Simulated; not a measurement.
# Ca2Mo2O8, PBEsol with spin-orbit coupling: a self-consistent calculation at fixed positions

Program: an electronic-structure code (development build), plane waves with its own PAW datasets. The cell matches entry 8100225 of the Crystallography Open Database, at 1.000 times its volume per atom.

## Input

Lengths are in Å, energies in eV and positions fractional. Keys for the starting density, mixing and convergence are left out.

```yaml
crystal:
  lattice:
    - [-2.55976, 5.38415, 2.55384]
    - [2.47444, -5.38415, 2.55384]
    - [2.55976, 5.38415, -2.55384]
  atoms:
    - { symbol: Ca, position: [0.6117, 0.25, 0.8617] }
    - { symbol: Ca, position: [0.3883, 0.75, 0.1383] }
    - { symbol: Mo, position: [0.1216, 0.25, 0.3716] }
    - { symbol: Mo, position: [0.8784, 0.75, 0.6284] }
    - { symbol: O, position: [0.1755, 0.118, 0.8695] }
    - { symbol: O, position: [0.7515, 0.382, 0.5575] }
    - { symbol: O, position: [0.8245, 0.882, 0.1305] }
    - { symbol: O, position: [0.2485, 0.618, 0.4425] }
    - { symbol: O, position: [0.0418, 0.324, 0.7178] }
    - { symbol: O, position: [0.3938, 0.176, 0.2178] }
    - { symbol: O, position: [0.9582, 0.676, 0.2822] }
    - { symbol: O, position: [0.6062, 0.824, 0.7822] }
kpoints:
  mp_grid: { grid: [4, 5, 4], shift: [0.0, 0.0, 0.0] }
magnetization:
  noncollinear: true
  spin_orbit: true
scf:
  occupations: { method: fermi_dirac }
hamiltonian:
  pseudopotentials: { kind: paw_fr }
  xc: pbesol
basis:
  ecutwfc: 420
```

## Result

- Free energy: -17878.2696 eV per cell, -1489.8558 eV per atom (its zero depends on the PAW datasets)
- Energy extrapolated to zero smearing: -17878.2696 eV per cell
- Valence electrons: 96
- k-points at the start of the run: 42
- Spin: spinor wavefunctions, with every site's spin moment under 0.01 μB

Electrons near each atom are the smooth valence density's integral over a sphere (radii in Å: Ca 1.40, Mo 1.40, O 0.95). The spheres may overlap, only waves up to 11 Å⁻¹ are summed, and the values aren't ionic charges.

| Atom | Electrons |
|---|---|
| Ca 1 | 8.66 |
| Ca 2 | 8.66 |
| Mo 3 | 15.14 |
| Mo 4 | 15.14 |
| O 5 | 6.00 |
| O 6 | 6.00 |
| O 7 | 6.00 |
| O 8 | 6.00 |
| O 9 | 5.69 |
| O 10 | 5.69 |
| O 11 | 5.69 |
| O 12 | 5.69 |

Long-wave Fourier components of the smooth valence density, as the integral over the cell of the density times exp(-iG·r), in electrons:

| h k l | d, Å | Re | Im |
|---|---|---|---|
| 1 -1 1 | 5.384 | 2.75 | 0.00 |
| 1 0 0 | 4.615 | 10.4 | 0.00 |
| 0 1 -1 | 4.615 | 10.4 | 0.00 |
| 0 0 1 | 4.560 | -7.27 | 0.00 |
| 1 -1 0 | 4.560 | 7.27 | 0.00 |
| 0 1 -2 | 3.002 | -27.2 | 0.00 |
| 2 -1 0 | 3.002 | 27.2 | 0.00 |
| 1 0 1 | 2.967 | -26.9 | 0.00 |
| 1 -2 1 | 2.967 | 26.9 | 0.00 |
| 2 -1 1 | 2.937 | -5.38 | 0.00 |
| 1 -2 2 | 2.937 | -5.38 | 0.00 |
| 1 -1 2 | 2.922 | -7.73 | 0.00 |
| 2 -2 1 | 2.922 | 7.73 | 0.00 |
| 2 -2 2 | 2.692 | -1.57 | 0.00 |

This state isn't known to be the ground state.
